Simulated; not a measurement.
# Si2Rh4Ce2, r2SCAN: a self-consistent calculation at fixed positions

Program: an electronic-structure code (development build), plane waves with its own PAW datasets. The cell is strained, with displaced atoms. It was generated, and needn't be a real material.

## Input

Lengths are in Å, energies in eV and positions fractional. Keys for the starting density, mixing and convergence are left out.

```yaml
crystal:
  lattice:
    - [3.916954, -0.096623, 0.058126]
    - [2.170428, -8.879358, -0.175955]
    - [-0.058502, -0.094068, -4.048621]
  atoms:
    - { symbol: Si, position: [0.306799, 0.364628, 0.804215] }
    - { symbol: Si, position: [0.682124, 0.624759, 0.249949] }
    - { symbol: Rh, position: [0.721354, 0.495082, 0.74597] }
    - { symbol: Rh, position: [0.300787, 0.452373, 0.24963] }
    - { symbol: Ce, position: [0.07752, 0.78965, 0.7598] }
    - { symbol: Ce, position: [0.904788, 0.199303, 0.230926] }
    - { symbol: Rh, position: [0.487597, 0.07796, 0.769012] }
    - { symbol: Rh, position: [0.572066, 0.897391, 0.264515] }
kpoints:
  mp_grid: { grid: [5, 2, 5], shift: [0.5, 0.0, 0.0] }
magnetization:
  spin_polarized: true
scf:
  occupations: { method: fermi_dirac }
hamiltonian:
  pseudopotentials: { kind: paw }
  xc: r2scan
basis:
  ecutwfc: 500
```

## Result

- Free energy: -40124.9747 eV per cell, -5015.6218 eV per atom (its zero depends on the PAW datasets)
- Energy extrapolated to zero smearing: -40124.8585 eV per cell
- Valence electrons: 100
- k-points at the start of the run: 26
- Spin: collinear
- Total spin moment of the cell: about 1.4 μB

Electrons near each atom are the smooth valence density's integral over a sphere (radii in Å: Si 1.40, Rh 1.40, Ce 1.40). The spheres may overlap, only waves up to 11 Å⁻¹ are summed, and the values aren't ionic charges. The spin moments are the program's own, from other spheres that don't overlap.

| Atom | Electrons | Spin moment, μB |
|---|---|---|
| Si 1 | 4.84 | 0.00 |
| Si 2 | 3.95 | 0.00 |
| Rh 3 | 16.87 | 0.00 |
| Rh 4 | 16.96 | -0.01 |
| Ce 5 | 9.39 | 0.64 |
| Ce 6 | 9.41 | 0.63 |
| Rh 7 | 16.46 | -0.06 |
| Rh 8 | 16.52 | -0.06 |

Long-wave Fourier components of the smooth valence density, as its integral over the cell times exp(-iG·r), in electrons:

| h k l | d, Å | Re | Im |
|---|---|---|---|
| 0 1 0 | 8.816 | -3.20 | -3.09 |
| 0 2 0 | 4.408 | 23.3 | 9.42 |
| 0 0 1 | 4.044 | 2.03 | -0.12 |
| 1 1 0 | 3.860 | -13.5 | 3.77 |
| 1 0 0 | 3.780 | -20.9 | 5.58 |
| 0 1 1 | 3.744 | 1.27 | -2.02 |
| 0 1 -1 | 3.611 | -0.23 | -2.37 |
| 1 2 0 | 3.334 | -16.6 | 0.28 |
| 1 -1 0 | 3.184 | -6.50 | 1.96 |
| 0 2 1 | 3.053 | 17.2 | 2.58 |
| 0 3 0 | 2.939 | -24.8 | -10.5 |
| 0 2 -1 | 2.912 | -18.0 | -6.09 |
| 1 1 -1 | 2.821 | -6.98 | -0.89 |
| 1 0 -1 | 2.818 | 8.87 | -1.70 |

This state isn't known to be the ground state. An open f shell has many self-consistent states, and a run often ends in a higher one.
